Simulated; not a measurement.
# Ce2Zn10, PBE: a self-consistent calculation at fixed positions

Program: an electronic-structure code (development build), plane waves with its own PAW datasets. The cell is a crystal's, with a point defect. It was generated, and needn't be a real material.

## Input

Lengths are in Å, energies in eV and positions fractional. Keys for the starting density, mixing and convergence are left out.

```yaml
crystal:
  lattice:
    - [5.422288, 0.036036, 0.002789]
    - [-2.679935, 4.678497, -0.110644]
    - [0.004396, -0.198867, 8.557067]
  atoms:
    - { symbol: Ce, position: [0.031695, 0.002622, 0.005432] }
    - { symbol: Zn, position: [0.991588, 0.029908, 0.497504] }
    - { symbol: Zn, position: [0.332185, 0.668792, 0.989822] }
    - { symbol: Zn, position: [0.275295, 0.615805, 0.490909] }
    - { symbol: Zn, position: [0.730201, 0.356314, 0.995523] }
    - { symbol: Zn, position: [0.641409, 0.310944, 0.485597] }
    - { symbol: Zn, position: [0.558353, 0.010729, 0.247769] }
    - { symbol: Zn, position: [0.533584, 0.007505, 0.755712] }
    - { symbol: Zn, position: [0.56635, 0.596827, 0.270588] }
    - { symbol: Ce, position: [0.489601, 0.513581, 0.713375] }
    - { symbol: Zn, position: [0.99207, 0.475369, 0.265375] }
    - { symbol: Zn, position: [0.981659, 0.507051, 0.737483] }
kpoints:
  mp_grid: { grid: [4, 4, 2], shift: [0.0, 0.5, 0.0] }
magnetization:
  spin_polarized: false
scf:
  occupations: { method: fermi_dirac }
  lower_state_search: "off"
hamiltonian:
  pseudopotentials: { kind: paw }
  xc: pbe
basis:
  ecutwfc: 420
```

## Result

- Free energy: -46338.1480 eV per cell, -3861.5123 eV per atom (its zero depends on the PAW datasets)
- Energy extrapolated to zero smearing: -46337.8872 eV per cell
- Valence electrons: 144
- k-points at the start of the run: 16
- Spin: not polarised

Electrons near each atom are the smooth valence density's integral over a sphere (radii in Å: Ce 1.40, Zn 1.40). The spheres may overlap, only waves up to 11 Å⁻¹ are summed, and the values aren't ionic charges.

| Atom | Electrons |
|---|---|
| Ce 1 | 9.33 |
| Zn 2 | 11.00 |
| Zn 3 | 11.41 |
| Zn 4 | 11.61 |
| Zn 5 | 11.39 |
| Zn 6 | 11.53 |
| Zn 7 | 11.45 |
| Zn 8 | 11.51 |
| Zn 9 | 11.36 |
| Ce 10 | 9.83 |
| Zn 11 | 11.42 |
| Zn 12 | 11.55 |

Long-wave Fourier components of the smooth valence density, as its integral over the cell times exp(-iG·r), in electrons:

| h k l | d, Å | Re | Im |
|---|---|---|---|
| 0 0 1 | 8.550 | -6.18 | -2.15 |
| 1 0 0 | 4.722 | -13.0 | 9.20 |
| 0 1 0 | 4.692 | -21.1 | 0.45 |
| 1 -1 0 | 4.668 | -27.5 | 9.37 |
| 0 0 2 | 4.275 | 0.98 | 4.56 |
| 0 1 -1 | 4.197 | 0.34 | 3.58 |
| 1 0 -1 | 4.173 | -6.29 | -0.37 |
| 1 -1 1 | 4.140 | -2.18 | -5.43 |
| 1 0 1 | 4.096 | 4.77 | 2.51 |
| 1 -1 -1 | 4.056 | -10.3 | 1.02 |
| 0 1 1 | 4.035 | 4.07 | 5.27 |
| 0 1 -2 | 3.236 | 6.01 | -4.81 |
| 1 0 -2 | 3.205 | 14.1 | -9.15 |
| 1 -1 2 | 3.192 | 14.6 | -6.66 |

This state isn't known to be the ground state.
